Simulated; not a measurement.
# F6NiMn, PBE: a self-consistent calculation at fixed positions

Program: an electronic-structure code (development build), plane waves with its own PAW datasets. The cell is a known structure type with other elements put in, at an estimated volume. It was generated, and needn't be a real material.

## Input

Lengths are in Å, energies in eV and positions fractional. Keys for the starting density, mixing and convergence are left out.

```yaml
crystal:
  lattice:
    - [5.12019986, 0.0, 0.0]
    - [-2.56010043, 4.4342273, 0.0]
    - [-2.56010043, 1.47807577, 4.51838518]
  atoms:
    - { symbol: F, position: [0.385, 0.96, 0.21] }
    - { symbol: F, position: [0.04, 0.215, 0.21] }
    - { symbol: F, position: [0.785, 0.615, 0.21] }
    - { symbol: F, position: [0.615, 0.04, 0.79] }
    - { symbol: F, position: [0.96, 0.785, 0.79] }
    - { symbol: F, position: [0.215, 0.385, 0.79] }
    - { symbol: Ni, position: [0.0, 0.0, 0.0], spin: 2, spin_axis: [-0.47414, 0.27374, 0.83682] }
    - { symbol: Mn, position: [0.5, 0.5, 0.5], spin: -4.5, spin_axis: [-0.47414, 0.27374, 0.83682] }
kpoints:
  mp_grid: { grid: [4, 4, 4], shift: [0.0, 0.0, 0.0] }
magnetization:
  noncollinear: true
  spin_orbit: false
scf:
  occupations: { method: gaussian, width: 0.0304 }
hamiltonian:
  pseudopotentials: { kind: paw }
  xc: pbe
basis:
  ecutwfc: 420
```

## Result

- Free energy: -14585.8783 eV per cell, -1823.2348 eV per atom (its zero depends on the PAW datasets)
- Energy extrapolated to zero smearing: -14585.8783 eV per cell
- Valence electrons: 75
- k-points at the start of the run: 64 (the crystal's symmetry wasn't imposed)
- Spin: spinor wavefunctions
- Total spin moment of the cell: about (2.4, -1.4, -4.2) μB

Electrons near each atom are the smooth valence density's integral over a sphere (radii in Å: F 0.96, Ni 1.38, Mn 1.40). The spheres may overlap, only waves up to 11 Å⁻¹ are summed, and the values aren't ionic charges. The spin moments are the program's own, under a smooth weight round each atom that overlaps its neighbours', so an atom can show some of a neighbour's spin and they needn't add up to the total.

| Atom | Electrons | Spin moment (x, y, z), μB |
|---|---|---|
| F 1 | 6.66 | 0.04, -0.02, -0.07 |
| F 2 | 6.66 | 0.04, -0.02, -0.07 |
| F 3 | 6.66 | 0.04, -0.02, -0.07 |
| F 4 | 6.66 | 0.04, -0.02, -0.07 |
| F 5 | 6.66 | 0.04, -0.02, -0.07 |
| F 6 | 6.66 | 0.04, -0.02, -0.07 |
| Ni 7 | 19.34 | 0.07, -0.04, -0.12 |
| Mn 8 | 13.46 | 2.02, -1.16, -3.56 |

Long-wave Fourier components of the smooth valence density, as its integral over the cell times exp(-iG·r), in electrons:

| h k l | d, Å | Re | Im |
|---|---|---|---|
| 0 0 1 | 4.518 | 12.6 | 0.00 |
| 0 1 0 | 4.215 | 8.58 | 0.00 |
| 1 -1 -1 | 4.215 | 8.58 | 0.00 |
| 1 0 0 | 4.215 | 8.58 | 0.00 |
| 0 1 1 | 3.711 | 26.1 | 0.00 |
| 1 -1 0 | 3.711 | 26.1 | 0.00 |
| 1 0 -1 | 3.711 | 26.1 | 0.00 |
| 0 1 -1 | 2.692 | 23.8 | 0.00 |
| 1 -1 -2 | 2.692 | 23.8 | 0.00 |
| 1 0 1 | 2.692 | 23.8 | 0.00 |
| 1 -2 -1 | 2.560 | 7.72 | 0.00 |
| 1 1 0 | 2.560 | 7.72 | 0.00 |
| 2 -1 -1 | 2.560 | 7.72 | 0.00 |
| 0 1 2 | 2.313 | -1.00 | 0.00 |

This state isn't known to be the ground state.
